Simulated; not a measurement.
# Hg2La2Cs2Se6, a composed functional: a self-consistent calculation at fixed positions

Program: an electronic-structure code (development build), plane waves with its own PAW datasets. The cell is strained, with displaced atoms. It was generated, and needn't be a real material.

## Input

Lengths are in Å, energies in eV and positions fractional. Keys for the starting density, mixing and convergence are left out.

```yaml
crystal:
  lattice:
    - [4.509025, 0.068432, -0.023795]
    - [2.132213, -7.648843, -0.05568]
    - [0.061675, -0.063499, -10.986299]
  atoms:
    - { symbol: Hg, position: [0.538153, 0.066009, 0.746774] }
    - { symbol: Hg, position: [0.528495, 0.921911, 0.273886] }
    - { symbol: La, position: [0.961233, 0.016189, 0.001537] }
    - { symbol: La, position: [0.035819, 0.981566, 0.501409] }
    - { symbol: Cs, position: [0.804274, 0.497013, 0.754999] }
    - { symbol: Cs, position: [0.224311, 0.503447, 0.240137] }
    - { symbol: Se, position: [0.296349, 0.277866, 0.965292] }
    - { symbol: Se, position: [0.668001, 0.680361, 0.453025] }
    - { symbol: Se, position: [0.553087, 0.752559, 0.07601] }
    - { symbol: Se, position: [0.367704, 0.243152, 0.549469] }
    - { symbol: Se, position: [0.052449, 0.872292, 0.761209] }
    - { symbol: Se, position: [0.962849, 0.101965, 0.249146] }
kpoints:
  mp_grid: { grid: [4, 3, 2], shift: [0.0, 0.0, 0.0] }
magnetization:
  spin_polarized: false
scf:
  occupations: { method: gaussian, width: 0.0712 }
  lower_state_search: "off"
hamiltonian:
  pseudopotentials: { kind: paw }
  xc: { exchange: r2scan, correlation: pbe }
basis:
  ecutwfc: 500
```

## Result

- Free energy: -84433.6771 eV per cell, -7036.1398 eV per atom (its zero depends on the PAW datasets)
- Energy extrapolated to zero smearing: -84433.6771 eV per cell
- Valence electrons: 176
- k-points at the start of the run: 14
- Spin: not polarised

Electrons near each atom are the smooth valence density's integral over a sphere (radii in Å: Hg 1.40, La 1.40, Cs 1.40, Se 1.40). The spheres may overlap, only waves up to 11 Å⁻¹ are summed, and the values aren't ionic charges.

| Atom | Electrons |
|---|---|
| Hg 1 | 18.65 |
| Hg 2 | 18.68 |
| La 3 | 8.16 |
| La 4 | 8.12 |
| Cs 5 | 6.70 |
| Cs 6 | 6.71 |
| Se 7 | 15.05 |
| Se 8 | 15.00 |
| Se 9 | 15.14 |
| Se 10 | 15.09 |
| Se 11 | 15.24 |
| Se 12 | 15.22 |

Long-wave Fourier components of the smooth valence density, as its integral over the cell times exp(-iG·r), in electrons:

| h k l | d, Å | Re | Im |
|---|---|---|---|
| 0 0 1 | 10.985 | -1.97 | -3.44 |
| 0 1 0 | 7.680 | 50.6 | 2.10 |
| 0 1 1 | 6.329 | 15.2 | -1.55 |
| 0 1 -1 | 6.260 | -14.1 | -2.57 |
| 0 0 2 | 5.493 | -14.0 | -0.42 |
| 0 1 2 | 4.493 | -32.3 | -7.00 |
| 0 1 -2 | 4.443 | -28.6 | -7.30 |
| 1 0 0 | 4.362 | -22.2 | -1.44 |
| 1 1 0 | 4.289 | -27.3 | -2.89 |
| 1 0 1 | 4.064 | 11.3 | -3.65 |
| 1 0 -1 | 4.043 | -4.42 | -12.6 |
| 1 1 1 | 4.014 | -23.4 | -0.75 |
| 1 1 -1 | 3.977 | 32.3 | -0.09 |
| 0 2 0 | 3.840 | -3.83 | -4.03 |

This state isn't known to be the ground state.
